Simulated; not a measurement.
# F8Na2Te2, r2SCAN: a self-consistent calculation at fixed positions

Program: an electronic-structure code (development build), plane waves with its own PAW datasets. The cell is a known structure type with other elements put in, then strained and with its atoms displaced. It was generated, and needn't be a real material.

## Input

Lengths are in Å, energies in eV and positions fractional. Keys for the starting density, mixing and convergence are left out.

```yaml
crystal:
  lattice:
    - [0.05439, 6.005699, -0.033578]
    - [5.951199, 0.05439, 0.002119]
    - [3.000823, 3.061271, -5.510529]
  atoms:
    - { symbol: F, position: [0.809422, 0.304404, 0.735132] }
    - { symbol: F, position: [0.316716, 0.45273, 0.726113] }
    - { symbol: F, position: [0.451515, 0.94313, 0.740943] }
    - { symbol: F, position: [0.96105, 0.81032, 0.727539] }
    - { symbol: F, position: [0.664293, 0.518897, 0.280852] }
    - { symbol: F, position: [0.192265, 0.681234, 0.268821] }
    - { symbol: F, position: [0.015808, 0.202814, 0.280764] }
    - { symbol: F, position: [0.518757, 0.038396, 0.273642] }
    - { symbol: Na, position: [0.276549, 0.249662, 0.493383] }
    - { symbol: Na, position: [0.752235, 0.747127, 0.506377] }
    - { symbol: Te, position: [0.497184, 0.000881, 0.997933] }
    - { symbol: Te, position: [0.023515, 0.465183, 0.009498] }
kpoints:
  mp_grid: { grid: [4, 4, 4], shift: [0.0, 0.5, 0.0] }
magnetization:
  spin_polarized: false
scf:
  occupations: { method: methfessel_paxton, width: 0.2839 }
  lower_state_search: "off"
hamiltonian:
  pseudopotentials: { kind: paw }
  xc: r2scan
basis:
  ecutwfc: 500
```

## Result

- Free energy: -23446.9462 eV per cell, -1953.9122 eV per atom (its zero depends on the PAW datasets)
- Energy extrapolated to zero smearing: -23446.9068 eV per cell
- Valence electrons: 106
- k-points at the start of the run: 32
- Spin: not polarised

Electrons near each atom are the smooth valence density's integral over a sphere (radii in Å: F 0.96, Na 1.40, Te 1.40). The spheres may overlap, only waves up to 11 Å⁻¹ are summed, and the values aren't ionic charges.

| Atom | Electrons |
|---|---|
| F 1 | 6.70 |
| F 2 | 6.72 |
| F 3 | 6.70 |
| F 4 | 6.67 |
| F 5 | 6.68 |
| F 6 | 6.70 |
| F 7 | 6.80 |
| F 8 | 6.70 |
| Na 9 | 8.23 |
| Na 10 | 8.16 |
| Te 11 | 13.88 |
| Te 12 | 14.13 |

Long-wave Fourier components of the smooth valence density, as its integral over the cell times exp(-iG·r), in electrons:

| h k l | d, Å | Re | Im |
|---|---|---|---|
| 0 0 1 | 5.495 | 2.76 | -0.35 |
| 1 0 1 | 5.295 | -0.19 | -2.17 |
| 1 0 0 | 5.245 | -2.54 | -2.55 |
| 0 1 0 | 5.234 | -0.72 | -3.47 |
| 0 1 1 | 5.231 | -0.93 | -0.24 |
| 1 1 1 | 4.266 | -18.5 | -2.32 |
| 1 -1 0 | 4.189 | -18.4 | 2.77 |
| 1 1 2 | 3.382 | -32.4 | 1.58 |
| 1 1 0 | 3.357 | -30.4 | -0.35 |
| 1 -1 1 | 3.345 | -32.4 | 6.40 |
| 1 -1 -1 | 3.318 | -33.1 | 2.84 |
| 1 0 2 | 3.143 | -0.01 | -3.13 |
| 0 1 -1 | 3.121 | 2.76 | -3.40 |
| 0 1 2 | 3.118 | 2.70 | -0.05 |

This state isn't known to be the ground state.
